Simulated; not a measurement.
# Bi6Cd2O7, r2SCAN: a self-consistent calculation at fixed positions

Program: an electronic-structure code (development build), plane waves with its own PAW datasets. The cell is a known structure type with other elements put in, at an estimated volume. It was generated, and needn't be a real material.

## Input

Lengths are in Å, energies in eV and positions fractional. Keys for the starting density, mixing and convergence are left out.

```yaml
crystal:
  lattice:
    - [6.208301, 4.055069, 0.0]
    - [6.208301, -4.055069, 0.0]
    - [2.342909, 0.0, -5.878497]
  atoms:
    - { symbol: Bi, position: [0.114, 0.114, 0.951] }
    - { symbol: Bi, position: [0.886, 0.886, 0.049] }
    - { symbol: Bi, position: [0.3578, 0.8732, 0.4211] }
    - { symbol: Bi, position: [0.1268, 0.6422, 0.5789] }
    - { symbol: Bi, position: [0.6422, 0.1268, 0.5789] }
    - { symbol: Bi, position: [0.8732, 0.3578, 0.4211] }
    - { symbol: Cd, position: [0.6491, 0.6491, 0.895] }
    - { symbol: Cd, position: [0.3509, 0.3509, 0.105] }
    - { symbol: O, position: [0.303, 0.303, 0.887] }
    - { symbol: O, position: [0.697, 0.697, 0.113] }
    - { symbol: O, position: [0.479, 0.143, 0.272] }
    - { symbol: O, position: [0.857, 0.521, 0.728] }
    - { symbol: O, position: [0.521, 0.857, 0.728] }
    - { symbol: O, position: [0.143, 0.479, 0.272] }
    - { symbol: O, position: [0.5, 0.5, 0.0] }
kpoints:
  mp_grid: { grid: [3, 3, 3], shift: [0.0, 0.0, 0.0] }
magnetization:
  spin_polarized: false
scf:
  occupations: { method: fermi_dirac }
  lower_state_search: "off"
hamiltonian:
  pseudopotentials: { kind: paw }
  xc: r2scan
basis:
  ecutwfc: 500
```

## Result

- Free energy: -94949.1209 eV per cell, -6329.9414 eV per atom (its zero depends on the PAW datasets)
- Energy extrapolated to zero smearing: -94948.9584 eV per cell
- Valence electrons: 172
- k-points at the start of the run: 10
- Spin: not polarised

Electrons near each atom are the smooth valence density's integral over a sphere (radii in Å: Bi 1.40, Cd 1.40, O 0.95). The spheres may overlap, only waves up to 11 Å⁻¹ are summed, and the values aren't ionic charges.

| Atom | Electrons |
|---|---|
| Bi 1 | 12.80 |
| Bi 2 | 12.80 |
| Bi 3 | 12.73 |
| Bi 4 | 12.73 |
| Bi 5 | 12.73 |
| Bi 6 | 12.73 |
| Cd 7 | 21.98 |
| Cd 8 | 21.98 |
| O 9 | 5.83 |
| O 10 | 5.83 |
| O 11 | 5.83 |
| O 12 | 5.83 |
| O 13 | 5.83 |
| O 14 | 5.83 |
| O 15 | 6.02 |

Long-wave Fourier components of the smooth valence density, as its integral over the cell times exp(-iG·r), in electrons:

| h k l | d, Å | Re | Im |
|---|---|---|---|
| 0 1 0 | 6.634 | -13.9 | 0.00 |
| 1 0 0 | 6.634 | -13.9 | 0.00 |
| 0 0 1 | 5.878 | 19.2 | 0.00 |
| 1 1 0 | 5.767 | -20.4 | 0.00 |
| 1 1 1 | 5.187 | 7.02 | 0.00 |
| 0 1 1 | 4.955 | -24.5 | 0.00 |
| 1 0 1 | 4.955 | -24.5 | 0.00 |
| 1 -1 0 | 4.055 | 16.3 | 0.00 |
| 0 1 -1 | 3.998 | 6.37 | 0.00 |
| 1 0 -1 | 3.998 | 6.37 | 0.00 |
| 1 2 1 | 3.557 | 12.0 | 0.00 |
| 2 1 1 | 3.557 | 12.0 | 0.00 |
| 1 1 -1 | 3.517 | -22.2 | 0.00 |
| 1 2 0 | 3.474 | 28.8 | 0.00 |

This state isn't known to be the ground state.
